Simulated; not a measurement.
# FeHgF3, PBE +U: a self-consistent calculation at fixed positions

Program: an electronic-structure code (development build), plane waves with its own PAW datasets. The cell is a known structure type with other elements put in, then strained and with its atoms displaced. It was generated, and needn't be a real material.

## Input

Lengths are in Å, energies in eV and positions fractional. Keys for the starting density, mixing and convergence are left out.

```yaml
crystal:
  lattice:
    - [3.74628, 0.090122, 0.024558]
    - [0.090122, 3.85207, -0.013338]
    - [0.024558, -0.013338, 3.82064]
  atoms:
    - { symbol: Fe, position: [0.999594, 0.000381, 0.999663], spin: 1.2 }
    - { symbol: Hg, position: [0.504867, 0.494045, 0.497169] }
    - { symbol: F, position: [0.497726, 0.999228, 0.008116] }
    - { symbol: F, position: [0.005759, 0.506028, 0.998746] }
    - { symbol: F, position: [0.990977, 0.997794, 0.497799] }
kpoints:
  mp_grid: { grid: [5, 5, 5], shift: [0.0, 0.0, 0.0] }
magnetization:
  spin_polarized: true
scf:
  occupations: { method: tetrahedron }
hamiltonian:
  pseudopotentials: { kind: paw }
  xc: pbe
  hubbard:
    projectors: all-electron-ortho-atomic
    sites:
      - { species: Fe, l: d, u_eff: 2.45 }
      - { species: F, l: p, u_eff: 0.0 }
    v: [{ species: [Fe, F], l: [d, p], v: 0.28, r_cut: 2.241 }]
basis:
  ecutwfc: 420
```

## Result

- Free energy: -20715.6704 eV per cell, -4143.1341 eV per atom (its zero depends on the PAW datasets)
- Valence electrons: 57
- k-points at the start of the run: 63
- Spin: collinear
- Total spin moment of the cell: about 4.5 μB

Electrons near each atom are the smooth valence density's integral over a sphere (radii in Å: Fe 1.40, Hg 1.40, F 0.96). The spheres may overlap, only waves up to 11 Å⁻¹ are summed, and the values aren't ionic charges. The spin moments are the program's own, from other spheres that don't overlap.

| Atom | Electrons | Spin moment, μB |
|---|---|---|
| Fe 1 | 16.55 | 3.50 |
| Hg 2 | 18.53 | 0.05 |
| F 3 | 6.82 | 0.13 |
| F 4 | 6.78 | 0.13 |
| F 5 | 6.79 | 0.14 |

Long-wave Fourier components of the smooth valence density, as its integral over the cell times exp(-iG·r), in electrons:

| h k l | d, Å | Re | Im |
|---|---|---|---|
| 0 1 0 | 3.849 | 3.77 | -0.24 |
| 0 0 1 | 3.820 | 3.76 | -0.57 |
| 1 0 0 | 3.743 | 3.86 | 0.51 |
| 1 1 0 | 2.749 | 17.2 | 0.73 |
| 0 1 -1 | 2.721 | 17.0 | 0.70 |
| 0 1 1 | 2.701 | 16.8 | 0.40 |
| 1 0 1 | 2.691 | 16.9 | -0.42 |
| 1 0 -1 | 2.656 | 16.6 | -1.31 |
| 1 -1 0 | 2.622 | 16.4 | -0.54 |
| 1 1 1 | 2.236 | -13.2 | -0.14 |
| 1 1 -1 | 2.227 | -13.2 | -0.12 |
| 1 -1 1 | 2.176 | -12.8 | 0.40 |
| 1 -1 -1 | 2.147 | -12.6 | 0.41 |
| 0 2 0 | 1.924 | 26.9 | 0.36 |

This state isn't known to be the ground state.
